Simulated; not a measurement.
# PdY2, PBEsol +U with spin-orbit coupling: a self-consistent calculation at fixed positions

Program: an electronic-structure code (development build), plane waves with its own PAW datasets. The cell is a known structure type with other elements put in, then strained and with its atoms displaced. It was generated, and needn't be a real material.

## Input

Lengths are in Å, energies in eV and positions fractional. Keys for the starting density, mixing and convergence are left out.

```yaml
crystal:
  lattice:
    - [0.007684, 3.200491, 0.010916]
    - [3.19259, 0.007684, -0.011943]
    - [1.623198, 1.583011, -6.160775]
  atoms:
    - { symbol: Pd, position: [0.096596, 0.023185, 0.982417], spin: 1, spin_axis: [0.24726, 0.24114, -0.93846] }
    - { symbol: "Y", position: [0.367387, 0.403807, 0.271345] }
    - { symbol: "Y", position: [0.614306, 0.590189, 0.720066] }
kpoints:
  mp_grid: { grid: [6, 6, 3], shift: [0.5, 0.0, 0.5] }
magnetization:
  noncollinear: true
  spin_orbit: true
scf:
  occupations: { method: fermi_dirac }
hamiltonian:
  pseudopotentials: { kind: paw_fr }
  xc: pbesol
  hubbard:
    projectors: all-electron-ortho-atomic
    sites: [{ species: Pd, l: d, u_eff: 3.05 }]
basis:
  ecutwfc: 420
```

## Result

- Free energy: -14499.8149 eV per cell, -4833.2716 eV per atom (its zero depends on the PAW datasets)
- Energy extrapolated to zero smearing: -14499.7607 eV per cell
- Valence electrons: 40
- k-points at the start of the run: 108
- Spin: spinor wavefunctions, with every site's spin moment under 0.01 μB

Electrons near each atom are the smooth valence density's integral over a sphere (radii in Å: Pd 1.40, Y 1.40). The spheres may overlap, only waves up to 11 Å⁻¹ are summed, and the values aren't ionic charges.

| Atom | Electrons |
|---|---|
| Pd 1 | 17.71 |
| Y 2 | 9.10 |
| Y 3 | 9.20 |

Eigenvalues of the Hubbard occupation matrices (spin and orbital together):

- Pd 1 4d: 0.92 0.92 0.93 0.93 0.94 0.94 0.94 0.94 0.95 0.95

Long-wave Fourier components of the smooth valence density, as its integral over the cell times exp(-iG·r), in electrons:

| h k l | d, Å | Re | Im |
|---|---|---|---|
| 0 0 1 | 6.160 | 13.2 | 1.71 |
| 1 0 0 | 3.103 | 2.10 | -7.32 |
| 0 1 1 | 3.096 | 7.48 | -0.65 |
| 1 0 1 | 3.092 | 4.28 | -6.28 |
| 0 1 0 | 3.085 | 2.85 | -1.91 |
| 0 0 2 | 3.080 | 1.43 | 2.08 |
| 1 0 -1 | 2.533 | 14.2 | -6.39 |
| 0 1 2 | 2.530 | 18.0 | 1.34 |
| 1 0 2 | 2.516 | 16.6 | -2.92 |
| 0 1 -1 | 2.511 | 15.2 | -2.56 |
| 1 1 1 | 2.266 | 13.7 | -4.58 |
| 1 -1 0 | 2.255 | 14.8 | -3.62 |
| 1 1 2 | 2.127 | 3.63 | -4.51 |
| 1 1 0 | 2.126 | 7.15 | -5.40 |

This state isn't known to be the ground state.
